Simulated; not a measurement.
# Pt4Gd2, PBE: a self-consistent calculation at fixed positions

Program: an electronic-structure code (development build), plane waves with its own PAW datasets. The cell matches entry 1522996 of the Crystallography Open Database, at 1.023 times its volume per atom.

## Input

Lengths are in Å, energies in eV and positions fractional. Keys for the starting density, mixing and convergence are left out.

```yaml
crystal:
  lattice:
    - [0.0, 3.8462769, 3.8462769]
    - [3.8462769, 0.0, 3.8462769]
    - [3.8462769, 3.8462769, 0.0]
  atoms:
    - { symbol: Pt, position: [0.625, 0.625, 0.625] }
    - { symbol: Pt, position: [0.125, 0.625, 0.625] }
    - { symbol: Pt, position: [0.625, 0.625, 0.125] }
    - { symbol: Pt, position: [0.625, 0.125, 0.625] }
    - { symbol: Gd, position: [0.0, 0.0, 0.0], spin: 7.0 }
    - { symbol: Gd, position: [0.25, 0.25, 0.25], spin: 7.0 }
kpoints:
  mp_grid: { grid: [4, 4, 4], shift: [0.0, 0.0, 0.0] }
magnetization:
  spin_polarized: true
scf:
  occupations: { method: fermi_dirac, width: 0.1259 }
hamiltonian:
  pseudopotentials: { kind: paw }
  xc: pbe
basis:
  ecutwfc: 420
```

## Result

- Free energy: -68763.1977 eV per cell, -11460.5329 eV per atom (its zero depends on the PAW datasets)
- Energy extrapolated to zero smearing: -68763.0848 eV per cell
- Valence electrons: 108
- k-points at the start of the run: 8
- Spin: collinear
- Total spin moment of the cell: about 14.1 μB

Electrons near each atom are the smooth valence density's integral over a sphere (radii in Å: Pt 1.40, Gd 1.40). The spheres may overlap, only waves up to 11 Å⁻¹ are summed, and the values aren't ionic charges. The spin moments are the program's own, from other spheres that don't overlap.

| Atom | Electrons | Spin moment, μB |
|---|---|---|
| Pt 1 | 17.10 | -0.01 |
| Pt 2 | 17.10 | -0.01 |
| Pt 3 | 17.10 | -0.01 |
| Pt 4 | 17.10 | -0.01 |
| Gd 5 | 15.76 | 6.94 |
| Gd 6 | 15.76 | 6.94 |

Long-wave Fourier components of the smooth valence density, as its integral over the cell times exp(-iG·r), in electrons:

| h k l | d, Å | Re | Im |
|---|---|---|---|
| 0 1 0 | 4.441 | -6.50 | 6.50 |
| 1 0 0 | 4.441 | -6.50 | 6.50 |
| 0 0 1 | 4.441 | -6.50 | 6.50 |
| 1 1 1 | 4.441 | -6.50 | -6.50 |
| 1 -1 0 | 2.720 | 18.9 | 0.00 |
| 0 1 -1 | 2.720 | 18.9 | 0.00 |
| 1 0 -1 | 2.720 | 18.9 | 0.00 |
| 1 2 1 | 2.720 | 18.9 | 0.00 |
| 2 1 1 | 2.720 | 18.9 | 0.00 |
| 1 1 2 | 2.720 | 18.9 | 0.00 |
| 0 2 1 | 2.319 | 19.4 | 19.4 |
| 1 1 -1 | 2.319 | 19.4 | -19.4 |
| 1 2 0 | 2.319 | 19.4 | 19.4 |
| 1 -1 1 | 2.319 | 19.4 | -19.4 |

This state isn't known to be the ground state.
